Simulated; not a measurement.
# Co2Zn2P2F2, PBE with spin-orbit coupling: a self-consistent calculation at fixed positions

Program: an electronic-structure code (development build), plane waves with its own PAW datasets. The cell is a known structure type with other elements put in, then strained and with its atoms displaced. It was generated, and needn't be a real material.

## Input

Lengths are in Å, energies in eV and positions fractional. Keys for the starting density, mixing and convergence are left out.

```yaml
crystal:
  lattice:
    - [3.571697, -0.015555, 0.009264]
    - [-0.015555, 3.602439, 0.004971]
    - [0.021079, 0.011311, 8.239157]
  atoms:
    - { symbol: Co, position: [0.267454, 0.259881, 0.335541], spin: 3, spin_axis: [0.99999, -0.00436, 0.00259] }
    - { symbol: Co, position: [0.73898, 0.752238, 0.672141], spin: 3, spin_axis: [0.99999, -0.00436, 0.00259] }
    - { symbol: Zn, position: [0.259695, 0.752389, 0.00175] }
    - { symbol: Zn, position: [0.754888, 0.243609, 0.000643] }
    - { symbol: P, position: [0.734305, 0.743355, 0.143135] }
    - { symbol: P, position: [0.249237, 0.259192, 0.850944] }
    - { symbol: F, position: [0.242489, 0.747146, 0.513412] }
    - { symbol: F, position: [0.755824, 0.251605, 0.503025] }
kpoints:
  mp_grid: { grid: [5, 5, 3], shift: [0.0, 0.5, 0.0] }
magnetization:
  noncollinear: true
  spin_orbit: true
scf:
  occupations: { method: fermi_dirac }
hamiltonian:
  pseudopotentials: { kind: paw_fr }
  xc: pbe
total_charge: 2
basis:
  ecutwfc: 420
```

## Result

- Free energy: -20032.7327 eV per cell, -2504.0916 eV per atom (its zero depends on the PAW datasets)
- Energy extrapolated to zero smearing: -20032.6686 eV per cell
- Valence electrons: 80
- k-points at the start of the run: 75
- Spin: spinor wavefunctions
- Total spin moment of the cell: about (-0.1, 0.0, 0.0) μB

Electrons near each atom are the smooth valence density's integral over a sphere (radii in Å: Co 1.39, Zn 1.40, P 1.39, F 0.96). The spheres may overlap, only waves up to 11 Å⁻¹ are summed, and the values aren't ionic charges. The spin moments are the program's own, under a smooth weight round each atom that overlaps its neighbours', so an atom can show some of a neighbour's spin and they needn't add up to the total.

| Atom | Electrons | Spin moment (x, y, z), μB |
|---|---|---|
| Co 1 | 15.49 | 2.30, 0.33, -1.09 |
| Co 2 | 15.57 | -2.32, -0.33, 1.09 |
| Zn 3 | 12.37 | 0.00, 0.00, 0.00 |
| Zn 4 | 12.35 | 0.00, 0.00, 0.00 |
| P 5 | 4.98 | 0.06, 0.01, -0.03 |
| P 6 | 4.83 | -0.07, -0.01, 0.03 |
| F 7 | 6.58 | -0.05, -0.01, 0.02 |
| F 8 | 6.58 | 0.01, 0.00, 0.00 |

Long-wave Fourier components of the smooth valence density, as its integral over the cell times exp(-iG·r), in electrons:

| h k l | d, Å | Re | Im |
|---|---|---|---|
| 0 0 1 | 8.239 | -1.57 | 1.01 |
| 0 0 2 | 4.120 | 15.7 | -0.93 |
| 0 1 0 | 3.602 | -0.56 | 0.05 |
| 1 0 0 | 3.572 | -2.42 | 0.07 |
| 0 1 1 | 3.304 | -18.5 | 1.44 |
| 0 1 -1 | 3.297 | 20.2 | -0.18 |
| 1 0 1 | 3.283 | -18.4 | 1.20 |
| 1 0 -1 | 3.271 | 18.9 | -0.06 |
| 0 0 3 | 2.746 | 26.7 | -0.63 |
| 0 1 2 | 2.716 | 24.0 | -1.73 |
| 0 1 -2 | 2.708 | -22.7 | -0.16 |
| 1 0 2 | 2.705 | 23.0 | -1.15 |
| 1 0 -2 | 2.692 | -20.3 | -0.45 |
| 1 -1 0 | 2.547 | -0.10 | 1.43 |

This state isn't known to be the ground state.
